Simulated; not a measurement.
# Yb2B2O6, r2SCAN +U: a self-consistent calculation at fixed positions

Program: an electronic-structure code (development build), plane waves with its own PAW datasets. The cell is strained, with displaced atoms. It was generated, and needn't be a real material. It carries a charge of +2 e.

## Input

Lengths are in Å, energies in eV and positions fractional. Keys for the starting density, mixing and convergence are left out.

```yaml
crystal:
  lattice:
    - [2.576453, 4.411036, -0.034595]
    - [-2.568117, 4.406223, -0.029244]
    - [-0.008689, -2.979793, 5.579385]
  atoms:
    - { symbol: Yb, position: [0.996062, 0.004001, 0.992961] }
    - { symbol: Yb, position: [0.500093, 0.519489, 0.499153] }
    - { symbol: B, position: [0.254093, 0.253125, 0.745201] }
    - { symbol: B, position: [0.758188, 0.74645, 0.254417] }
    - { symbol: O, position: [0.525864, 0.240432, 0.753443] }
    - { symbol: O, position: [0.979927, 0.534684, 0.750266] }
    - { symbol: O, position: [0.258617, 0.964578, 0.762215] }
    - { symbol: O, position: [0.47861, 0.74652, 0.250729] }
    - { symbol: O, position: [0.023659, 0.481952, 0.251714] }
    - { symbol: O, position: [0.74913, 0.042597, 0.261744] }
kpoints:
  mp_grid: { grid: [4, 4, 3], shift: [0.0, 0.5, 0.0] }
magnetization:
  spin_polarized: true
scf:
  occupations: { method: cold, width: 0.027 }
hamiltonian:
  pseudopotentials: { kind: paw }
  xc: r2scan
  hubbard:
    projectors: all-electron-ortho-atomic
    sites: [{ species: Yb, l: f, u: 5.88, j: 0.91 }]
total_charge: 2
basis:
  ecutwfc: 500
```

## Result

- Free energy: -31363.8938 eV per cell, -3136.3894 eV per atom (its zero depends on the PAW datasets)
- Energy extrapolated to zero smearing: -31363.8937 eV per cell
- Valence electrons: 88
- k-points at the start of the run: 24
- Spin: collinear
- Total spin moment of the cell: about 4.0 μB

Electrons near each atom are the smooth valence density's integral over a sphere (radii in Å: Yb 1.40, B 1.15, O 0.95). The spheres may overlap, only waves up to 11 Å⁻¹ are summed, and the values aren't ionic charges. The spin moments are the program's own, from other spheres that don't overlap.

| Atom | Electrons | Spin moment, μB |
|---|---|---|
| Yb 1 | 21.65 | 1.00 |
| Yb 2 | 21.64 | 1.00 |
| B 3 | 4.70 | -0.01 |
| B 4 | 4.75 | -0.01 |
| O 5 | 5.81 | 0.18 |
| O 6 | 5.75 | 0.20 |
| O 7 | 5.67 | 0.30 |
| O 8 | 5.74 | 0.23 |
| O 9 | 5.80 | 0.17 |
| O 10 | 5.65 | 0.33 |

Long-wave Fourier components of the smooth valence density, as the integral over the cell of the density times exp(-iG·r), in electrons:

| h k l | d, Å | Re | Im |
|---|---|---|---|
| 0 0 1 | 5.558 | -0.07 | 0.81 |
| 1 0 0 | 4.287 | -0.24 | 0.51 |
| 0 1 0 | 4.284 | 0.00 | 2.18 |
| 1 1 -1 | 4.277 | 0.85 | 1.68 |
| 1 0 -1 | 3.939 | 26.4 | -0.88 |
| 0 1 -1 | 3.928 | 27.6 | -4.18 |
| 1 1 0 | 3.874 | 26.7 | -1.54 |
| 1 1 -2 | 3.051 | 40.9 | -4.43 |
| 0 1 1 | 3.030 | 40.2 | -1.02 |
| 1 0 1 | 3.027 | 41.1 | 0.22 |
| 0 0 2 | 2.779 | 3.59 | 3.14 |
| 1 0 -2 | 2.680 | 0.24 | -0.66 |
| 0 1 -2 | 2.673 | 0.13 | -1.06 |
| 1 1 1 | 2.641 | -0.30 | 1.38 |

This state isn't known to be the ground state.
